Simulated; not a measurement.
# Sb2Be2Si2, a composed functional: a self-consistent calculation at fixed positions

Program: an electronic-structure code (development build), plane waves with its own PAW datasets. The cell is a known structure type with other elements put in, at an estimated volume. It was generated, and needn't be a real material.

## Input

Lengths are in Å, energies in eV and positions fractional. Keys for the starting density, mixing and convergence are left out.

```yaml
crystal:
  lattice:
    - [3.969654, 0.0, 0.0]
    - [-1.984827, 3.437822, 0.0]
    - [0.0, 0.0, 8.927889]
  atoms:
    - { symbol: Sb, position: [0.3333, 0.6667, 0.25] }
    - { symbol: Sb, position: [0.6666, 0.3333, 0.75] }
    - { symbol: Be, position: [0.3333, 0.6667, 0.75] }
    - { symbol: Be, position: [0.6666, 0.3333, 0.25] }
    - { symbol: Si, position: [0.0, 0.0, 0.0] }
    - { symbol: Si, position: [0.0, 0.0, 0.5] }
kpoints:
  mp_grid: { grid: [5, 5, 2], shift: [0.0, 0.0, 0.0] }
magnetization:
  spin_polarized: false
scf:
  occupations: { method: fermi_dirac }
  lower_state_search: "off"
hamiltonian:
  pseudopotentials: { kind: paw }
  xc: { exchange: { pbe: 0.79, b88: 0.21 }, correlation: pbe }
basis:
  ecutwfc: 420
```

## Result

- Free energy: -14431.5201 eV per cell, -2405.2534 eV per atom (its zero depends on the PAW datasets)
- Energy extrapolated to zero smearing: -14431.4671 eV per cell
- Valence electrons: 42
- k-points at the start of the run: 18
- Spin: not polarised

Electrons near each atom are the smooth valence density's integral over a sphere (radii in Å: Sb 1.40, Be 1.31, Si 1.40). The spheres may overlap, only waves up to 11 Å⁻¹ are summed, and the values aren't ionic charges.

| Atom | Electrons |
|---|---|
| Sb 1 | 13.31 |
| Sb 2 | 13.31 |
| Be 3 | 2.08 |
| Be 4 | 2.08 |
| Si 5 | 2.72 |
| Si 6 | 2.72 |

Long-wave Fourier components of the smooth valence density, as its integral over the cell times exp(-iG·r), in electrons:

| h k l | d, Å | Re | Im |
|---|---|---|---|
| 0 0 2 | 4.464 | -20.9 | 0.00 |
| 0 1 0 | 3.438 | -7.86 | 0.00 |
| 1 0 0 | 3.438 | -7.86 | 0.00 |
| 1 -1 0 | 3.438 | -7.86 | 0.00 |
| 0 1 1 | 3.208 | 15.0 | 0.00 |
| 0 1 -1 | 3.208 | -15.0 | 0.00 |
| 1 0 1 | 3.208 | -15.0 | 0.00 |
| 1 0 -1 | 3.208 | 15.0 | 0.00 |
| 1 -1 1 | 3.208 | 15.0 | 0.00 |
| 1 -1 -1 | 3.208 | -15.0 | 0.00 |
| 0 1 2 | 2.724 | 9.95 | 0.00 |
| 0 1 -2 | 2.724 | 9.95 | 0.00 |
| 1 0 2 | 2.724 | 9.96 | 0.00 |
| 1 0 -2 | 2.724 | 9.96 | 0.00 |

This state isn't known to be the ground state.
